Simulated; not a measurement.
# LaO2, PBE: a self-consistent calculation at fixed positions

Program: an electronic-structure code (development build), plane waves with its own PAW datasets. The cell is a known structure type with other elements put in, then strained and with its atoms displaced. It was generated, and needn't be a real material.

## Input

Lengths are in Å, energies in eV and positions fractional. Keys for the starting density, mixing and convergence are left out.

```yaml
crystal:
  lattice:
    - [-0.033285, 2.858862, 2.815718]
    - [2.652985, 0.150938, 2.631495]
    - [2.785177, 2.806832, 0.018745]
  atoms:
    - { symbol: La, position: [0.9568, 0.965024, 0.030174] }
    - { symbol: O, position: [0.256506, 0.230836, 0.268616] }
    - { symbol: O, position: [0.779211, 0.758292, 0.708617] }
kpoints:
  mp_grid: { grid: [6, 6, 6], shift: [0.0, 0.0, 0.5] }
magnetization:
  spin_polarized: false
scf:
  occupations: { method: fermi_dirac }
  lower_state_search: "off"
hamiltonian:
  pseudopotentials: { kind: paw }
  xc: pbe
basis:
  ecutwfc: 420
```

## Result

- Free energy: -7386.9813 eV per cell, -2462.3271 eV per atom (its zero depends on the PAW datasets)
- Energy extrapolated to zero smearing: -7386.9124 eV per cell
- Valence electrons: 23
- k-points at the start of the run: 108
- Spin: not polarised

Electrons near each atom are the smooth valence density's integral over a sphere (radii in Å: La 1.40, O 0.95). The spheres may overlap, only waves up to 11 Å⁻¹ are summed, and the values aren't ionic charges.

| Atom | Electrons |
|---|---|
| La 1 | 8.59 |
| O 2 | 5.65 |
| O 3 | 5.66 |

Long-wave Fourier components of the smooth valence density, as its integral over the cell times exp(-iG·r), in electrons:

| h k l | d, Å | Re | Im |
|---|---|---|---|
| 1 0 0 | 3.261 | 5.22 | 1.17 |
| 1 1 1 | 3.206 | 4.69 | 1.35 |
| 0 0 1 | 3.178 | 2.71 | -0.96 |
| 0 1 0 | 2.978 | 4.77 | 0.90 |
| 1 0 1 | 2.750 | -4.94 | 0.64 |
| 0 1 1 | 2.730 | -4.89 | -0.79 |
| 1 1 0 | 2.705 | -5.27 | 2.26 |
| 2 1 1 | 2.006 | 7.22 | 0.07 |
| 1 0 -1 | 1.985 | 6.92 | -0.44 |
| 1 1 2 | 1.977 | 7.15 | 0.54 |
| 1 -1 0 | 1.901 | 6.68 | -0.75 |
| 1 2 1 | 1.864 | 6.32 | 0.66 |
| 0 1 -1 | 1.859 | 6.18 | 0.20 |
| 2 1 2 | 1.699 | -0.13 | 0.25 |

This state isn't known to be the ground state.
